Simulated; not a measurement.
# Ga2O6, PBE: a self-consistent calculation at fixed positions

Program: an electronic-structure code (development build), plane waves with its own PAW datasets. The cell is a known structure type with other elements put in, at an estimated volume. It was generated, and needn't be a real material.

## Input

Lengths are in Å, energies in eV and positions fractional. Keys for the starting density, mixing and convergence are left out.

```yaml
crystal:
  lattice:
    - [2.515164, 4.35639, 0.0]
    - [-2.515164, 4.35639, 0.0]
    - [0.0, 0.0, 4.648488]
  atoms:
    - { symbol: Ga, position: [0.3333, 0.3334, 0.25] }
    - { symbol: Ga, position: [0.6666, 0.6667, 0.75] }
    - { symbol: O, position: [0.3333, 0.6667, 0.0] }
    - { symbol: O, position: [0.3333, 0.0, 0.5] }
    - { symbol: O, position: [0.0, 0.3333, 0.0] }
    - { symbol: O, position: [0.6667, 0.3333, 0.5] }
    - { symbol: O, position: [0.6667, 0.0, 0.0] }
    - { symbol: O, position: [0.0, 0.6667, 0.5] }
kpoints:
  mp_grid: { grid: [4, 4, 4], shift: [0.0, 0.0, 0.5] }
magnetization:
  spin_polarized: false
scf:
  occupations: { method: fermi_dirac }
  lower_state_search: "off"
hamiltonian:
  pseudopotentials: { kind: paw }
  xc: pbe
basis:
  ecutwfc: 420
```

## Result

- Free energy: -10955.1977 eV per cell, -1369.3997 eV per atom (its zero depends on the PAW datasets)
- Energy extrapolated to zero smearing: -10954.9453 eV per cell
- Valence electrons: 62
- k-points at the start of the run: 20
- Spin: not polarised

Electrons near each atom are the smooth valence density's integral over a sphere (radii in Å: Ga 1.40, O 0.95). The spheres may overlap, only waves up to 11 Å⁻¹ are summed, and the values aren't ionic charges.

| Atom | Electrons |
|---|---|
| Ga 1 | 12.41 |
| Ga 2 | 12.41 |
| O 3 | 5.36 |
| O 4 | 5.36 |
| O 5 | 5.36 |
| O 6 | 5.36 |
| O 7 | 5.36 |
| O 8 | 5.36 |

Long-wave Fourier components of the smooth valence density, as its integral over the cell times exp(-iG·r), in electrons:

| h k l | d, Å | Re | Im |
|---|---|---|---|
| 0 1 0 | 4.356 | -10.4 | 0.00 |
| 1 0 0 | 4.356 | -10.4 | 0.00 |
| 1 1 0 | 4.356 | -10.4 | 0.00 |
| 0 1 1 | 3.179 | -16.0 | 0.01 |
| 0 1 -1 | 3.179 | 16.0 | 0.00 |
| 1 0 1 | 3.179 | -16.0 | -0.01 |
| 1 0 -1 | 3.179 | 16.0 | 0.00 |
| 1 1 1 | 3.179 | 16.0 | 0.00 |
| 1 1 -1 | 3.179 | -16.0 | 0.00 |
| 1 -1 0 | 2.515 | 5.00 | 0.01 |
| 1 2 0 | 2.515 | 5.00 | -0.01 |
| 2 1 0 | 2.515 | 5.00 | 0.01 |
| 0 0 2 | 2.324 | 5.46 | 0.00 |
| 1 -1 1 | 2.212 | 0.00 | 17.2 |

This state isn't known to be the ground state.
